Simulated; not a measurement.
# K2PdCl6, a composed functional: a self-consistent calculation at fixed positions

Program: an electronic-structure code (development build), plane waves with its own PAW datasets. The cell is a known structure type with other elements put in, at an estimated volume. It was generated, and needn't be a real material.

## Input

Lengths are in Å, energies in eV and positions fractional. Keys for the starting density, mixing and convergence are left out.

```yaml
crystal:
  lattice:
    - [0.0, 4.824843, 4.824843]
    - [4.824843, 0.0, 4.824843]
    - [4.824843, 4.824843, 0.0]
  atoms:
    - { symbol: K, position: [0.25, 0.25, 0.25] }
    - { symbol: K, position: [0.75, 0.75, 0.75] }
    - { symbol: Pd, position: [0.0, 0.0, 0.0] }
    - { symbol: Cl, position: [0.76074, 0.23926, 0.23926] }
    - { symbol: Cl, position: [0.23926, 0.76074, 0.23926] }
    - { symbol: Cl, position: [0.23926, 0.76074, 0.76074] }
    - { symbol: Cl, position: [0.76074, 0.23926, 0.76074] }
    - { symbol: Cl, position: [0.23926, 0.23926, 0.76074] }
    - { symbol: Cl, position: [0.76074, 0.76074, 0.23926] }
kpoints:
  mp_grid: { grid: [3, 3, 3], shift: [0.0, 0.0, 0.0] }
magnetization:
  spin_polarized: false
scf:
  occupations: { method: fermi_dirac, width: 0.0103 }
  lower_state_search: "off"
hamiltonian:
  pseudopotentials: { kind: paw }
  xc: { exchange: r2scan, correlation: pbesol }
basis:
  ecutwfc: 500
```

## Result

- Free energy: -16617.5718 eV per cell, -1846.3969 eV per atom (its zero depends on the PAW datasets)
- Energy extrapolated to zero smearing: -16617.5718 eV per cell
- Valence electrons: 78
- k-points at the start of the run: 4
- Spin: not polarised

Electrons near each atom are the smooth valence density's integral over a sphere (radii in Å: K 1.40, Pd 1.40, Cl 1.28). The spheres may overlap, only waves up to 11 Å⁻¹ are summed, and the values aren't ionic charges.

| Atom | Electrons |
|---|---|
| K 1 | 7.80 |
| K 2 | 7.80 |
| Pd 3 | 17.53 |
| Cl 4 | 6.25 |
| Cl 5 | 6.25 |
| Cl 6 | 6.25 |
| Cl 7 | 6.25 |
| Cl 8 | 6.25 |
| Cl 9 | 6.25 |

Long-wave Fourier components of the smooth valence density, as its integral over the cell times exp(-iG·r), in electrons:

| h k l | d, Å | Re | Im |
|---|---|---|---|
| 0 0 1 | 5.571 | 17.8 | 0.00 |
| 0 1 0 | 5.571 | 17.8 | 0.00 |
| 1 0 0 | 5.571 | 17.8 | 0.00 |
| 1 1 1 | 5.571 | 17.8 | 0.00 |
| 0 1 1 | 4.825 | 11.9 | 0.00 |
| 1 0 1 | 4.825 | 11.9 | 0.00 |
| 1 1 0 | 4.825 | 11.9 | 0.00 |
| 0 1 -1 | 3.412 | 15.4 | 0.00 |
| 1 0 -1 | 3.412 | 15.4 | 0.00 |
| 1 1 2 | 3.412 | 15.4 | 0.00 |
| 1 2 1 | 3.412 | 15.4 | 0.00 |
| 1 -1 0 | 3.412 | 15.4 | 0.00 |
| 2 1 1 | 3.412 | 15.4 | 0.00 |
| 0 1 2 | 2.909 | 10.7 | 0.00 |

This state isn't known to be the ground state.
